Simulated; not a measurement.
# Li2La2Sc2O8, a composed functional: a self-consistent calculation at fixed positions

Program: an electronic-structure code (development build), plane waves with its own PAW datasets. The cell is a known structure type with other elements put in, then strained and with its atoms displaced. It was generated, and needn't be a real material.

## Input

Lengths are in Å, energies in eV and positions fractional. Keys for the starting density, mixing and convergence are left out.

```yaml
crystal:
  lattice:
    - [3.77598, 0.049851, -0.071039]
    - [0.049851, 3.778275, 0.061928]
    - [-0.227573, 0.198387, 12.164763]
  atoms:
    - { symbol: Li, position: [0.983268, 0.008051, 0.997045] }
    - { symbol: Li, position: [0.517712, 0.550042, 0.007504] }
    - { symbol: La, position: [0.005877, 0.507304, 0.375391] }
    - { symbol: La, position: [0.513188, 0.975098, 0.627962] }
    - { symbol: Sc, position: [0.022466, 0.487623, 0.795041] }
    - { symbol: Sc, position: [0.485272, 0.992922, 0.208702] }
    - { symbol: O, position: [0.976666, 0.037796, 0.757543] }
    - { symbol: O, position: [0.474464, 0.499449, 0.756872] }
    - { symbol: O, position: [0.516883, 0.487237, 0.240776] }
    - { symbol: O, position: [0.98061, 0.015561, 0.249021] }
    - { symbol: O, position: [0.037855, 0.514843, 0.590578] }
    - { symbol: O, position: [0.542661, 0.009728, 0.413072] }
    - { symbol: O, position: [0.975437, 0.49658, 0.941182] }
    - { symbol: O, position: [0.456886, 0.005977, 0.062139] }
kpoints:
  mp_grid: { grid: [5, 5, 2], shift: [0.0, 0.5, 0.5] }
magnetization:
  spin_polarized: false
scf:
  occupations: { method: fermi_dirac, width: 0.0211 }
  lower_state_search: "off"
hamiltonian:
  pseudopotentials: { kind: paw }
  xc: { exchange: r2scan, correlation: pbesol }
basis:
  ecutwfc: 500
```

## Result

- Free energy: -21826.3165 eV per cell, -1559.0226 eV per atom (its zero depends on the PAW datasets)
- Energy extrapolated to zero smearing: -21826.3049 eV per cell
- Valence electrons: 98
- k-points at the start of the run: 25
- Spin: not polarised

Electrons near each atom are the smooth valence density's integral over a sphere (radii in Å: Li 1.40, La 1.40, Sc 1.40, O 0.95). The spheres may overlap, only waves up to 11 Å⁻¹ are summed, and the values aren't ionic charges.

| Atom | Electrons |
|---|---|
| Li 1 | 3.43 |
| Li 2 | 3.44 |
| La 3 | 8.20 |
| La 4 | 8.22 |
| Sc 5 | 11.54 |
| Sc 6 | 11.26 |
| O 7 | 5.85 |
| O 8 | 5.84 |
| O 9 | 5.81 |
| O 10 | 5.82 |
| O 11 | 5.63 |
| O 12 | 5.62 |
| O 13 | 5.76 |
| O 14 | 5.78 |

Long-wave Fourier components of the smooth valence density, as its integral over the cell times exp(-iG·r), in electrons:

| h k l | d, Å | Re | Im |
|---|---|---|---|
| 0 0 1 | 12.153 | -1.00 | 0.00 |
| 0 0 2 | 6.077 | -20.5 | 0.24 |
| 0 0 3 | 4.051 | 4.81 | -0.24 |
| 0 1 0 | 3.776 | -0.05 | -0.85 |
| 1 0 0 | 3.773 | 0.20 | -0.38 |
| 1 0 -1 | 3.643 | -1.62 | -16.3 |
| 0 1 1 | 3.640 | 0.03 | -16.5 |
| 0 1 -1 | 3.572 | -0.63 | 14.8 |
| 1 0 1 | 3.565 | 1.63 | 14.6 |
| 1 0 -2 | 3.262 | 3.16 | -14.6 |
| 0 1 2 | 3.256 | 1.57 | -10.9 |
| 0 1 -2 | 3.160 | -1.69 | 15.3 |
| 1 0 2 | 3.152 | -2.37 | 14.9 |
| 0 0 4 | 3.038 | 14.6 | -0.44 |

This state isn't known to be the ground state.
